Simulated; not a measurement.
# TeAl2, PBE: a self-consistent calculation at fixed positions

Program: an electronic-structure code (development build), plane waves with its own PAW datasets. The cell is a known structure type with other elements put in, then strained and with its atoms displaced. It was generated, and needn't be a real material.

## Input

Lengths are in Å, energies in eV and positions fractional. Keys for the starting density, mixing and convergence are left out.

```yaml
crystal:
  lattice:
    - [-0.012817, 3.237919, 3.256819]
    - [3.325804, -0.069301, 3.313303]
    - [3.265723, 3.234322, -0.00922]
  atoms:
    - { symbol: Te, position: [0.992632, 0.983577, 0.014131] }
    - { symbol: Al, position: [0.263329, 0.24041, 0.245654] }
    - { symbol: Al, position: [0.755878, 0.746991, 0.753202] }
kpoints:
  mp_grid: { grid: [5, 5, 5], shift: [0.5, 0.5, 0.0] }
magnetization:
  spin_polarized: false
scf:
  occupations: { method: fermi_dirac }
  lower_state_search: "off"
hamiltonian:
  pseudopotentials: { kind: paw }
  xc: pbe
basis:
  ecutwfc: 420
```

## Result

- Free energy: -8053.3755 eV per cell, -2684.4585 eV per atom (its zero depends on the PAW datasets)
- Energy extrapolated to zero smearing: -8053.3560 eV per cell
- Valence electrons: 22
- k-points at the start of the run: 63
- Spin: not polarised

Electrons near each atom are the smooth valence density's integral over a sphere (radii in Å: Te 1.40, Al 1.40). The spheres may overlap, only waves up to 11 Å⁻¹ are summed, and the values aren't ionic charges.

| Atom | Electrons |
|---|---|
| Te 1 | 14.19 |
| Al 2 | 1.95 |
| Al 3 | 1.95 |

Long-wave Fourier components of the smooth valence density, as its integral over the cell times exp(-iG·r), in electrons:

| h k l | d, Å | Re | Im |
|---|---|---|---|
| 0 1 0 | 3.868 | 11.2 | 1.16 |
| 1 0 0 | 3.780 | 11.0 | 0.52 |
| 0 0 1 | 3.775 | 11.1 | -0.98 |
| 1 1 1 | 3.760 | 11.0 | 0.67 |
| 0 1 1 | 3.301 | 8.74 | 0.09 |
| 1 1 0 | 3.289 | 8.62 | 1.52 |
| 1 0 1 | 3.270 | 8.70 | -0.35 |
| 1 -1 0 | 2.349 | 7.37 | -0.42 |
| 1 2 1 | 2.346 | 7.27 | 1.20 |
| 0 1 -1 | 2.342 | 7.22 | 1.40 |
| 1 0 -1 | 2.314 | 7.15 | 0.97 |
| 1 1 2 | 2.298 | 7.15 | -0.20 |
| 2 1 1 | 2.296 | 7.08 | 0.77 |
| 0 2 1 | 2.012 | 5.94 | 0.69 |

This state isn't known to be the ground state.
